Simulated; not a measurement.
# Pt3Ge3Ce3, a composed functional: a self-consistent calculation at fixed positions

Program: an electronic-structure code (development build), plane waves with its own PAW datasets. The cell is a known structure type with other elements put in, at an estimated volume. It was generated, and needn't be a real material.

## Input

Lengths are in Å, energies in eV and positions fractional. Keys for the starting density, mixing and convergence are left out.

```yaml
crystal:
  lattice:
    - [3.66784, 6.352884, 0.0]
    - [-3.66784, 6.352884, 0.0]
    - [0.0, 0.0, 3.79425]
  atoms:
    - { symbol: Pt, position: [0.0, 0.0, 0.5] }
    - { symbol: Ge, position: [0.245, 0.755, 0.0] }
    - { symbol: Ge, position: [0.755, 0.0, 0.0] }
    - { symbol: Ge, position: [0.0, 0.245, 0.0] }
    - { symbol: Ce, position: [0.585, 0.415, 0.5] }
    - { symbol: Ce, position: [0.415, 0.0, 0.5] }
    - { symbol: Ce, position: [0.0, 0.585, 0.5] }
    - { symbol: Pt, position: [0.3333, 0.3334, 0.0] }
    - { symbol: Pt, position: [0.6667, 0.6666, 0.0] }
kpoints:
  mp_grid: { grid: [3, 3, 5], shift: [0.0, 0.0, 0.0] }
magnetization:
  spin_polarized: false
scf:
  occupations: { method: fermi_dirac }
  lower_state_search: standard
hamiltonian:
  pseudopotentials: { kind: paw }
  xc: { exchange: r2scan, correlation: pbesol }
basis:
  ecutwfc: 500
```

## Result

- Free energy: -70384.1234 eV per cell, -7820.4582 eV per atom (its zero depends on the PAW datasets)
- Energy extrapolated to zero smearing: -70383.8520 eV per cell
- Valence electrons: 132
- k-points at the start of the run: 12
- Spin: not polarised

Electrons near each atom are the smooth valence density's integral over a sphere (radii in Å: Pt 1.40, Ge 1.40, Ce 1.40). The spheres may overlap, only waves up to 11 Å⁻¹ are summed, and the values aren't ionic charges.

| Atom | Electrons |
|---|---|
| Pt 1 | 17.28 |
| Ge 2 | 13.12 |
| Ge 3 | 13.12 |
| Ge 4 | 13.12 |
| Ce 5 | 9.45 |
| Ce 6 | 9.45 |
| Ce 7 | 9.45 |
| Pt 8 | 17.19 |
| Pt 9 | 17.19 |

Long-wave Fourier components of the smooth valence density, as its integral over the cell times exp(-iG·r), in electrons:

| h k l | d, Å | Re | Im |
|---|---|---|---|
| 0 1 0 | 6.353 | 6.64 | 0.00 |
| 1 0 0 | 6.353 | 6.66 | 0.00 |
| 1 1 0 | 6.353 | 6.66 | 0.00 |
| 0 0 1 | 3.794 | 26.8 | 0.00 |
| 1 -1 0 | 3.668 | 20.7 | 9.22 |
| 1 2 0 | 3.668 | 20.7 | 9.22 |
| 2 1 0 | 3.668 | 20.7 | -9.22 |
| 0 1 1 | 3.257 | -9.02 | 0.00 |
| 0 1 -1 | 3.257 | -9.02 | 0.00 |
| 1 0 1 | 3.257 | -9.01 | 0.00 |
| 1 0 -1 | 3.257 | -9.01 | 0.00 |
| 1 1 1 | 3.257 | -9.01 | 0.00 |
| 1 1 -1 | 3.257 | -9.01 | 0.00 |
| 0 2 0 | 3.176 | -0.25 | 0.00 |

This state isn't known to be the ground state.
